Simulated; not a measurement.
# Co2Sb2Se2, PBE: a self-consistent calculation at fixed positions

Program: an electronic-structure code (development build), plane waves with its own PAW datasets. The cell is a known structure type with other elements put in, then strained and with its atoms displaced. It was generated, and needn't be a real material.

## Input

Lengths are in Å, energies in eV and positions fractional. Keys for the starting density, mixing and convergence are left out.

```yaml
crystal:
  lattice:
    - [5.052912, -0.005858, -0.038735]
    - [-0.007035, 6.222609, 0.005576]
    - [-0.028679, 0.003438, 3.793716]
  atoms:
    - { symbol: Co, position: [0.270554, 0.005108, 0.051369] }
    - { symbol: Co, position: [0.726653, 0.498089, 0.482798] }
    - { symbol: Sb, position: [0.084943, 0.380506, 0.920766] }
    - { symbol: Sb, position: [0.959111, 0.861636, 0.540136] }
    - { symbol: Se, position: [0.433409, 0.622561, 0.03514] }
    - { symbol: Se, position: [0.558863, 0.167259, 0.472985] }
kpoints:
  mp_grid: { grid: [4, 3, 5], shift: [0.0, 0.5, 0.0] }
magnetization:
  spin_polarized: false
scf:
  occupations: { method: fermi_dirac }
  lower_state_search: "off"
hamiltonian:
  pseudopotentials: { kind: paw }
  xc: pbe
basis:
  ecutwfc: 420
```

## Result

- Free energy: -34159.8160 eV per cell, -5693.3027 eV per atom (its zero depends on the PAW datasets)
- Energy extrapolated to zero smearing: -34159.7697 eV per cell
- Valence electrons: 96
- k-points at the start of the run: 31
- Spin: not polarised

Electrons near each atom are the smooth valence density's integral over a sphere (radii in Å: Co 1.39, Sb 1.40, Se 1.40). The spheres may overlap, only waves up to 11 Å⁻¹ are summed, and the values aren't ionic charges.

| Atom | Electrons |
|---|---|
| Co 1 | 16.71 |
| Co 2 | 16.92 |
| Sb 3 | 13.23 |
| Sb 4 | 13.09 |
| Se 5 | 15.21 |
| Se 6 | 15.13 |

Long-wave Fourier components of the smooth valence density, as its integral over the cell times exp(-iG·r), in electrons:

| h k l | d, Å | Re | Im |
|---|---|---|---|
| 0 1 0 | 6.223 | -4.26 | -2.12 |
| 1 0 0 | 5.053 | -7.38 | -3.68 |
| 1 -1 0 | 3.927 | 1.20 | -20.3 |
| 1 1 0 | 3.918 | 4.03 | -12.6 |
| 0 0 1 | 3.793 | -1.71 | -3.17 |
| 0 1 1 | 3.241 | 1.18 | 0.93 |
| 0 1 -1 | 3.236 | -1.14 | 8.27 |
| 0 2 0 | 3.111 | 19.5 | -3.18 |
| 1 0 -1 | 3.056 | 0.38 | -49.4 |
| 1 0 1 | 3.012 | -2.35 | -28.3 |
| 1 -1 -1 | 2.746 | 7.06 | 26.3 |
| 1 1 -1 | 2.740 | 1.90 | -17.1 |
| 1 1 1 | 2.711 | -8.20 | -25.6 |
| 1 -1 1 | 2.711 | -6.20 | 28.5 |

This state isn't known to be the ground state.
